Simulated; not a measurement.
# V8Te8F, r2SCAN +U: a self-consistent calculation at fixed positions

Program: an electronic-structure code (development build), plane waves with its own PAW datasets. The cell is a crystal's, with a point defect. It was generated, and needn't be a real material.

## Input

Lengths are in Å, energies in eV and positions fractional. Keys for the starting density, mixing and convergence are left out.

```yaml
crystal:
  lattice:
    - [3.934499, 6.821174, -0.041064]
    - [-3.950284, 6.830287, -0.056897]
    - [0.012302, -0.043946, 6.177478]
  atoms:
    - { symbol: V, position: [0.982586, 0.012218, 0.982094] }
    - { symbol: V, position: [0.024917, 0.489949, 0.95167] }
    - { symbol: V, position: [0.4979, 0.00596, 0.974938] }
    - { symbol: V, position: [0.509791, 0.499152, 0.034792] }
    - { symbol: V, position: [0.990348, 0.99264, 0.505099] }
    - { symbol: V, position: [0.016441, 0.477963, 0.479556] }
    - { symbol: V, position: [0.451811, 0.038149, 0.493458] }
    - { symbol: V, position: [0.50765, 0.498306, 0.465152] }
    - { symbol: Te, position: [0.171888, 0.166479, 0.241706] }
    - { symbol: Te, position: [0.172856, 0.657835, 0.261627] }
    - { symbol: Te, position: [0.637206, 0.170284, 0.268695] }
    - { symbol: Te, position: [0.685238, 0.668443, 0.256609] }
    - { symbol: Te, position: [0.384261, 0.318885, 0.716555] }
    - { symbol: Te, position: [0.284518, 0.884156, 0.780496] }
    - { symbol: Te, position: [0.808384, 0.360851, 0.817187] }
    - { symbol: Te, position: [0.82482, 0.811297, 0.737309] }
    - { symbol: F, position: [0.69002, 0.15776, 0.661139] }
kpoints:
  mp_grid: { grid: [3, 3, 3], shift: [0.5, 0.0, 0.5] }
magnetization:
  spin_polarized: false
scf:
  occupations: { method: fermi_dirac }
  lower_state_search: "off"
hamiltonian:
  pseudopotentials: { kind: paw }
  xc: r2scan
  hubbard:
    projectors: all-electron-ortho-atomic
    sites: [{ species: V, l: d, u_eff: 5.32 }]
basis:
  ecutwfc: 500
```

## Result

- Free energy: -80063.9283 eV per cell, -4709.6428 eV per atom (its zero depends on the PAW datasets)
- Energy extrapolated to zero smearing: -80063.8426 eV per cell
- Valence electrons: 239
- k-points at the start of the run: 14
- Spin: not polarised

Electrons near each atom are the smooth valence density's integral over a sphere (radii in Å: V 1.40, Te 1.40, F 0.96). The spheres may overlap, only waves up to 11 Å⁻¹ are summed, and the values aren't ionic charges.

| Atom | Electrons |
|---|---|
| V 1 | 12.15 |
| V 2 | 12.07 |
| V 3 | 12.19 |
| V 4 | 12.24 |
| V 5 | 12.03 |
| V 6 | 12.14 |
| V 7 | 12.35 |
| V 8 | 12.20 |
| Te 9 | 14.48 |
| Te 10 | 14.43 |
| Te 11 | 14.48 |
| Te 12 | 14.38 |
| Te 13 | 14.57 |
| Te 14 | 14.47 |
| Te 15 | 14.51 |
| Te 16 | 14.40 |
| F 17 | 6.87 |

Eigenvalues of the Hubbard occupation matrices (for one spin):

- V 1 3d: 0.04 0.13 0.20 0.59 0.96
- V 2 3d: 0.06 0.07 0.18 0.61 0.94
- V 3 3d: 0.04 0.11 0.16 0.75 0.93
- V 4 3d: 0.05 0.14 0.20 0.62 0.94
- V 5 3d: 0.05 0.10 0.14 0.71 0.95
- V 6 3d: 0.05 0.11 0.16 0.73 0.94
- V 7 3d: 0.08 0.14 0.24 0.55 0.96
- V 8 3d: 0.04 0.13 0.20 0.62 0.95

Long-wave Fourier components of the smooth valence density, as its integral over the cell times exp(-iG·r), in electrons:

| h k l | d, Å | Re | Im |
|---|---|---|---|
| 0 1 0 | 6.834 | 3.44 | -13.3 |
| 1 1 0 | 6.825 | 0.04 | 8.03 |
| 1 0 0 | 6.821 | -5.91 | 4.10 |
| 0 0 1 | 6.177 | -2.33 | 3.85 |
| 1 1 -1 | 4.613 | 6.11 | -14.1 |
| 0 1 -1 | 4.607 | -5.84 | -7.58 |
| 1 0 -1 | 4.587 | 11.2 | -1.98 |
| 1 0 1 | 4.570 | -3.34 | 6.13 |
| 0 1 1 | 4.559 | 2.42 | 13.6 |
| 1 1 1 | 4.548 | -0.53 | -13.0 |
| 1 2 0 | 3.945 | 5.74 | -1.98 |
| 1 -1 0 | 3.942 | -2.06 | -18.1 |
| 2 1 0 | 3.937 | -6.75 | -3.79 |
| 0 2 0 | 3.417 | 33.3 | -7.22 |

A later search on this cell and these settings reached a state 5.8 meV per atom lower, so the state above isn't the ground state.
